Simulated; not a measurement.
# Br3CaS4, PBEsol with spin-orbit coupling: a self-consistent calculation at fixed positions

Program: an electronic-structure code (development build), plane waves with its own PAW datasets. The cell is a crystal's, with a point defect. It was generated, and needn't be a real material.

## Input

Lengths are in Å, energies in eV and positions fractional. Keys for the starting density, mixing and convergence are left out.

```yaml
crystal:
  lattice:
    - [-13.632774, -0.002641, 0.019022]
    - [-0.004362, -3.413792, 2.645037]
    - [-0.003033, 3.409629, 2.639649]
  atoms:
    - { symbol: Br, position: [0.841738, 0.955236, 0.049565] }
    - { symbol: Br, position: [0.157632, 0.079614, 0.960088] }
    - { symbol: Ca, position: [0.665525, 0.427117, 0.55902] }
    - { symbol: Br, position: [0.332601, 0.570643, 0.441749] }
    - { symbol: S, position: [0.961248, 0.191223, 0.412473] }
    - { symbol: S, position: [0.036643, 0.399869, 0.181762] }
    - { symbol: S, position: [0.547405, 0.676453, 0.905651] }
    - { symbol: S, position: [0.454278, 0.917549, 0.698278] }
kpoints:
  mp_grid: { grid: [2, 4, 4], shift: [0.0, 0.0, 0.5] }
magnetization:
  noncollinear: true
  spin_orbit: true
scf:
  occupations: { method: fermi_dirac }
hamiltonian:
  pseudopotentials: { kind: paw_fr }
  xc: pbesol
basis:
  ecutwfc: 420
```

## Result

- Free energy: -13544.2462 eV per cell, -1693.0308 eV per atom (its zero depends on the PAW datasets)
- Energy extrapolated to zero smearing: -13544.2035 eV per cell
- Valence electrons: 55
- k-points at the start of the run: 16
- Spin: spinor wavefunctions, with every site's spin moment under 0.01 μB

Electrons near each atom are the smooth valence density's integral over a sphere (radii in Å: Br 1.40, Ca 1.40, S 1.32). The spheres may overlap, only waves up to 11 Å⁻¹ are summed, and the values aren't ionic charges.

| Atom | Electrons |
|---|---|
| Br 1 | 6.08 |
| Br 2 | 6.07 |
| Ca 3 | 8.56 |
| Br 4 | 5.98 |
| S 5 | 5.70 |
| S 6 | 5.73 |
| S 7 | 5.60 |
| S 8 | 5.37 |

Long-wave Fourier components of the smooth valence density, as its integral over the cell times exp(-iG·r), in electrons:

| h k l | d, Å | Re | Im |
|---|---|---|---|
| 1 0 0 | 13.633 | -0.70 | 2.49 |
| 2 0 0 | 6.816 | 5.68 | -2.26 |
| 3 0 0 | 4.544 | 3.49 | 0.54 |
| 0 1 0 | 4.181 | -2.28 | -2.36 |
| 0 0 1 | 4.175 | -1.72 | 1.11 |
| 1 1 0 | 4.000 | 7.41 | -12.3 |
| 1 -1 0 | 3.995 | 4.89 | 8.17 |
| 1 0 1 | 3.994 | 4.57 | -12.9 |
| 1 0 -1 | 3.990 | 7.50 | 9.16 |
| 2 1 0 | 3.568 | -3.30 | 6.68 |
| 2 0 1 | 3.563 | 5.88 | -2.03 |
| 2 -1 0 | 3.560 | 6.22 | 6.10 |
| 2 0 -1 | 3.557 | -2.24 | -1.33 |
| 0 1 -1 | 3.412 | 14.1 | 1.98 |

This state isn't known to be the ground state.
